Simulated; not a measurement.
# HoPt3, a composed functional +U: a self-consistent calculation at fixed positions

Program: an electronic-structure code (development build), plane waves with its own PAW datasets. The cell is a slab in vacuum. It was generated, and needn't be a real material.

## Input

Lengths are in Å, energies in eV and positions fractional. Keys for the starting density, mixing and convergence are left out.

```yaml
crystal:
  lattice:
    - [4.058677, 0.0, 0.0]
    - [0.021503, 4.03838, 0.0]
    - [0.0, 0.0, 19.27790963]
  atoms:
    - { symbol: Ho, position: [0.048411, 0.014108, 0.55753835], spin: 4.0 }
    - { symbol: Pt, position: [0.505794, 0.957989, 0.44091918], spin: 0.0 }
    - { symbol: Pt, position: [0.493463, 0.506222, 0.55908083], spin: 0.0 }
    - { symbol: Pt, position: [0.024183, 0.493301, 0.4438994], spin: 0.0 }
kpoints:
  mp_grid: { grid: [5, 5, 1], shift: [0.5, 0.0, 0.0] }
magnetization:
  spin_polarized: true
scf:
  occupations: { method: fermi_dirac }
hamiltonian:
  pseudopotentials: { kind: paw }
  xc: { exchange: { rpw86: 0.11, rpbe: 0.89 }, correlation: lyp }
  hubbard:
    projectors: all-electron-ortho-atomic
    sites: [{ species: Ho, l: f, u: 5.5, j: 0.87 }]
efield:
  axis: 3
  dipole_correction: true
  amplitude: 0.254
basis:
  ecutwfc: 420
```

## Result

- Free energy: -48918.6668 eV per cell, -12229.6667 eV per atom (its zero depends on the PAW datasets)
- Energy extrapolated to zero smearing: -48918.5935 eV per cell
- Valence electrons: 75
- k-points at the start of the run: 13
- Spin: collinear
- Total spin moment of the cell: about 4.1 μB

Electrons near each atom are the smooth valence density's integral over a sphere (radii in Å: Ho 1.40, Pt 1.40). The spheres may overlap, only waves up to 11 Å⁻¹ are summed, and the values aren't ionic charges. The spin moments are the program's own, from other spheres that don't overlap.

| Atom | Electrons | Spin moment, μB |
|---|---|---|
| Ho 1 | 18.84 | 3.99 |
| Pt 2 | 16.79 | 0.00 |
| Pt 3 | 16.99 | 0.00 |
| Pt 4 | 16.81 | 0.00 |

Eigenvalues of the Hubbard occupation matrices (spin up; spin down):

- Ho 1 4f: 1.00 1.00 1.00 1.00 1.00 1.00 1.00; 0.01 0.01 0.01 0.01 1.00 1.00 1.00

Long-wave Fourier components of the smooth valence density, as its integral over the cell times exp(-iG·r), in electrons:

| h k l | d, Å | Re | Im |
|---|---|---|---|
| 0 0 1 | 19.278 | -69.1 | 1.13 |
| 0 0 2 | 9.639 | 53.0 | -2.00 |
| 0 0 3 | 6.426 | -30.7 | 2.51 |
| 0 0 4 | 4.819 | 7.12 | -2.61 |
| 1 0 0 | 4.059 | 1.34 | -6.92 |
| 0 1 0 | 4.038 | 1.69 | 2.07 |
| 1 0 1 | 3.972 | -0.10 | 7.05 |
| 1 0 -1 | 3.972 | -2.80 | 5.78 |
| 0 1 1 | 3.953 | -0.24 | -1.37 |
| 0 1 -1 | 3.953 | -2.96 | -2.41 |
| 0 0 5 | 3.856 | 13.3 | 2.36 |
| 1 0 2 | 3.741 | -0.79 | -6.25 |
| 1 0 -2 | 3.741 | 4.14 | -3.77 |
| 0 1 2 | 3.725 | -1.15 | 0.26 |

This state isn't known to be the ground state. An open f shell has many self-consistent states, and a run often ends in a higher one.
